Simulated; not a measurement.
# Li4Tl2Mg2, r2SCAN: a self-consistent calculation at fixed positions

Program: an electronic-structure code (development build), plane waves with its own PAW datasets. The cell is strained, with displaced atoms. It was generated, and needn't be a real material.

## Input

Lengths are in Å, energies in eV and positions fractional. Keys for the starting density, mixing and convergence are left out.

```yaml
crystal:
  lattice:
    - [-3.53118, -0.078961, 3.429597]
    - [3.48898, -0.033054, 3.387397]
    - [0.045907, 6.997403, -0.112016]
  atoms:
    - { symbol: Li, position: [0.011593, 0.524057, 0.191999] }
    - { symbol: Li, position: [0.535881, 0.912523, 0.791251] }
    - { symbol: Li, position: [0.000596, 0.482847, 0.765187] }
    - { symbol: Li, position: [0.491269, 0.031004, 0.269437] }
    - { symbol: Tl, position: [0.009661, 0.981135, 0.512605] }
    - { symbol: Tl, position: [0.472574, 0.546159, 0.04721] }
    - { symbol: Mg, position: [0.977304, 0.957045, 0.997866] }
    - { symbol: Mg, position: [0.443134, 0.525496, 0.533906] }
kpoints:
  mp_grid: { grid: [4, 4, 3], shift: [0.0, 0.0, 0.0] }
magnetization:
  spin_polarized: false
scf:
  occupations: { method: gaussian, width: 0.0272 }
  lower_state_search: "off"
hamiltonian:
  pseudopotentials: { kind: paw }
  xc: r2scan
basis:
  ecutwfc: 500
```

## Result

- Free energy: -27591.1985 eV per cell, -3448.8998 eV per atom (its zero depends on the PAW datasets)
- Energy extrapolated to zero smearing: -27591.1982 eV per cell
- Valence electrons: 58
- k-points at the start of the run: 26
- Spin: not polarised

Electrons near each atom are the smooth valence density's integral over a sphere (radii in Å: Li 1.40, Tl 1.40, Mg 1.40). The spheres may overlap, only waves up to 11 Å⁻¹ are summed, and the values aren't ionic charges.

| Atom | Electrons |
|---|---|
| Li 1 | 2.77 |
| Li 2 | 2.75 |
| Li 3 | 2.64 |
| Li 4 | 2.62 |
| Tl 5 | 11.30 |
| Tl 6 | 11.40 |
| Mg 7 | 8.84 |
| Mg 8 | 8.77 |

Long-wave Fourier components of the smooth valence density, as its integral over the cell times exp(-iG·r), in electrons:

| h k l | d, Å | Re | Im |
|---|---|---|---|
| 0 0 1 | 6.994 | 1.31 | -0.29 |
| 1 0 0 | 4.918 | 0.65 | -3.89 |
| 0 1 0 | 4.860 | -0.23 | 8.57 |
| 1 0 -1 | 4.086 | -1.14 | 0.91 |
| 0 1 -1 | 4.018 | -1.99 | 1.53 |
| 0 1 1 | 3.965 | -3.13 | 3.87 |
| 1 0 1 | 3.963 | -2.07 | 5.02 |
| 1 -1 0 | 3.510 | 21.8 | 5.92 |
| 0 0 2 | 3.497 | 21.8 | -8.15 |
| 1 1 0 | 3.407 | 22.0 | 3.87 |
| 1 -1 -1 | 3.153 | 0.95 | -0.14 |
| 1 -1 1 | 3.121 | -2.63 | 0.80 |
| 1 1 -1 | 3.103 | -2.51 | 0.22 |
| 1 1 1 | 3.025 | -0.87 | 0.34 |

This state isn't known to be the ground state.
